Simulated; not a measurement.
# F6KAuCs2, PBE with spin-orbit coupling: a self-consistent calculation at fixed positions

Program: an electronic-structure code (development build), plane waves with its own PAW datasets. The cell is a known structure type with other elements put in, then strained and with its atoms displaced. It was generated, and needn't be a real material.

## Input

Lengths are in Å, energies in eV and positions fractional. Keys for the starting density, mixing and convergence are left out.

```yaml
crystal:
  lattice:
    - [0.098524, 4.540145, 4.458392]
    - [4.645046, -0.050355, 4.607271]
    - [4.608283, 4.652261, -0.013592]
  atoms:
    - { symbol: F, position: [0.757448, 0.231316, 0.238416] }
    - { symbol: F, position: [0.218126, 0.766622, 0.236303] }
    - { symbol: F, position: [0.241158, 0.766062, 0.750365] }
    - { symbol: F, position: [0.793696, 0.213292, 0.765468] }
    - { symbol: F, position: [0.217662, 0.226975, 0.769031] }
    - { symbol: F, position: [0.767838, 0.779306, 0.215371] }
    - { symbol: K, position: [0.518771, 0.516123, 0.494899] }
    - { symbol: Au, position: [0.991254, 0.000656, 0.996525] }
    - { symbol: Cs, position: [0.237788, 0.254235, 0.264634] }
    - { symbol: Cs, position: [0.752725, 0.752142, 0.741133] }
kpoints:
  mp_grid: { grid: [4, 4, 4], shift: [0.5, 0.5, 0.5] }
magnetization:
  noncollinear: true
  spin_orbit: true
scf:
  occupations: { method: fermi_dirac }
hamiltonian:
  pseudopotentials: { kind: paw_fr }
  xc: pbe
basis:
  ecutwfc: 420
```

## Result

- Free energy: -30928.6033 eV per cell, -3092.8603 eV per atom (its zero depends on the PAW datasets)
- Energy extrapolated to zero smearing: -30928.4875 eV per cell
- Valence electrons: 88
- k-points at the start of the run: 32
- Spin: spinor wavefunctions, with every site's spin moment under 0.01 μB

Electrons near each atom are the smooth valence density's integral over a sphere (radii in Å: F 0.96, K 1.40, Au 1.40, Cs 1.40). The spheres may overlap, only waves up to 11 Å⁻¹ are summed, and the values aren't ionic charges.

| Atom | Electrons |
|---|---|
| F 1 | 6.67 |
| F 2 | 6.65 |
| F 3 | 6.68 |
| F 4 | 6.71 |
| F 5 | 6.67 |
| F 6 | 6.70 |
| K 7 | 7.97 |
| Au 8 | 17.90 |
| Cs 9 | 6.70 |
| Cs 10 | 6.69 |

Long-wave Fourier components of the smooth valence density, as its integral over the cell times exp(-iG·r), in electrons:

| h k l | d, Å | Re | Im |
|---|---|---|---|
| 0 1 0 | 5.378 | 14.4 | 0.79 |
| 0 0 1 | 5.319 | 11.6 | 0.23 |
| 1 1 1 | 5.300 | 14.5 | 2.67 |
| 1 0 0 | 5.149 | 14.9 | 1.63 |
| 1 0 1 | 4.619 | 24.3 | 2.67 |
| 0 1 1 | 4.575 | 23.6 | 0.77 |
| 1 1 0 | 4.536 | 24.2 | -0.62 |
| 0 1 -1 | 3.296 | 14.6 | -1.39 |
| 1 1 2 | 3.274 | 13.5 | 0.43 |
| 1 2 1 | 3.271 | 13.8 | -1.18 |
| 1 -1 0 | 3.228 | 14.0 | 2.79 |
| 2 1 1 | 3.180 | 14.0 | -0.46 |
| 1 0 -1 | 3.174 | 13.1 | -0.05 |
| 1 0 2 | 2.809 | 4.40 | 1.83 |

A later search on this cell and these settings reached a state 12 meV per atom lower, so the state above isn't the ground state.
